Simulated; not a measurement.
# KF6IrRb2, a composed functional: a self-consistent calculation at fixed positions

Program: an electronic-structure code (development build), plane waves with its own PAW datasets. The cell is a known structure type with other elements put in, at an estimated volume. It was generated, and needn't be a real material.

## Input

Lengths are in Å, energies in eV and positions fractional. Keys for the starting density, mixing and convergence are left out.

```yaml
crystal:
  lattice:
    - [0.0, 4.415656, 4.415656]
    - [4.415656, 0.0, 4.415656]
    - [4.415656, 4.415656, 0.0]
  atoms:
    - { symbol: K, position: [0.5, 0.5, 0.5] }
    - { symbol: F, position: [0.776, 0.224, 0.224] }
    - { symbol: F, position: [0.224, 0.776, 0.224] }
    - { symbol: F, position: [0.224, 0.776, 0.776] }
    - { symbol: F, position: [0.776, 0.224, 0.776] }
    - { symbol: F, position: [0.224, 0.224, 0.776] }
    - { symbol: F, position: [0.776, 0.776, 0.224] }
    - { symbol: Ir, position: [0.0, 0.0, 0.0] }
    - { symbol: Rb, position: [0.25, 0.25, 0.25] }
    - { symbol: Rb, position: [0.75, 0.75, 0.75] }
kpoints:
  mp_grid: { grid: [4, 4, 4], shift: [0.0, 0.0, 0.0] }
magnetization:
  spin_polarized: false
scf:
  occupations: { method: cold, width: 0.0104 }
  lower_state_search: "off"
hamiltonian:
  pseudopotentials: { kind: paw }
  xc: { exchange: r2scan, correlation: pbe }
basis:
  ecutwfc: 500
```

## Result

- Free energy: -24911.1637 eV per cell, -2491.1164 eV per atom (its zero depends on the PAW datasets)
- Energy extrapolated to zero smearing: -24911.1637 eV per cell
- Valence electrons: 86
- k-points at the start of the run: 8
- Spin: not polarised

Electrons near each atom are the smooth valence density's integral over a sphere (radii in Å: K 1.40, F 0.96, Ir 1.40, Rb 1.40). The spheres may overlap, only waves up to 11 Å⁻¹ are summed, and the values aren't ionic charges.

| Atom | Electrons |
|---|---|
| K 1 | 7.97 |
| F 2 | 6.78 |
| F 3 | 6.78 |
| F 4 | 6.78 |
| F 5 | 6.78 |
| F 6 | 6.78 |
| F 7 | 6.78 |
| Ir 8 | 16.45 |
| Rb 9 | 7.46 |
| Rb 10 | 7.46 |

Long-wave Fourier components of the smooth valence density, as its integral over the cell times exp(-iG·r), in electrons:

| h k l | d, Å | Re | Im |
|---|---|---|---|
| 0 0 1 | 5.099 | 13.0 | 0.00 |
| 0 1 0 | 5.099 | 13.0 | 0.00 |
| 1 0 0 | 5.099 | 13.0 | 0.00 |
| 1 1 1 | 5.099 | 13.0 | 0.00 |
| 0 1 1 | 4.416 | 20.9 | 0.00 |
| 1 0 1 | 4.416 | 20.9 | 0.00 |
| 1 1 0 | 4.416 | 20.9 | 0.00 |
| 0 1 -1 | 3.122 | 14.1 | 0.00 |
| 1 0 -1 | 3.122 | 14.1 | 0.00 |
| 1 1 2 | 3.122 | 14.1 | 0.00 |
| 1 2 1 | 3.122 | 14.1 | 0.00 |
| 1 -1 0 | 3.122 | 14.1 | 0.00 |
| 2 1 1 | 3.122 | 14.1 | 0.00 |
| 0 1 2 | 2.663 | 2.71 | 0.00 |

This state isn't known to be the ground state.
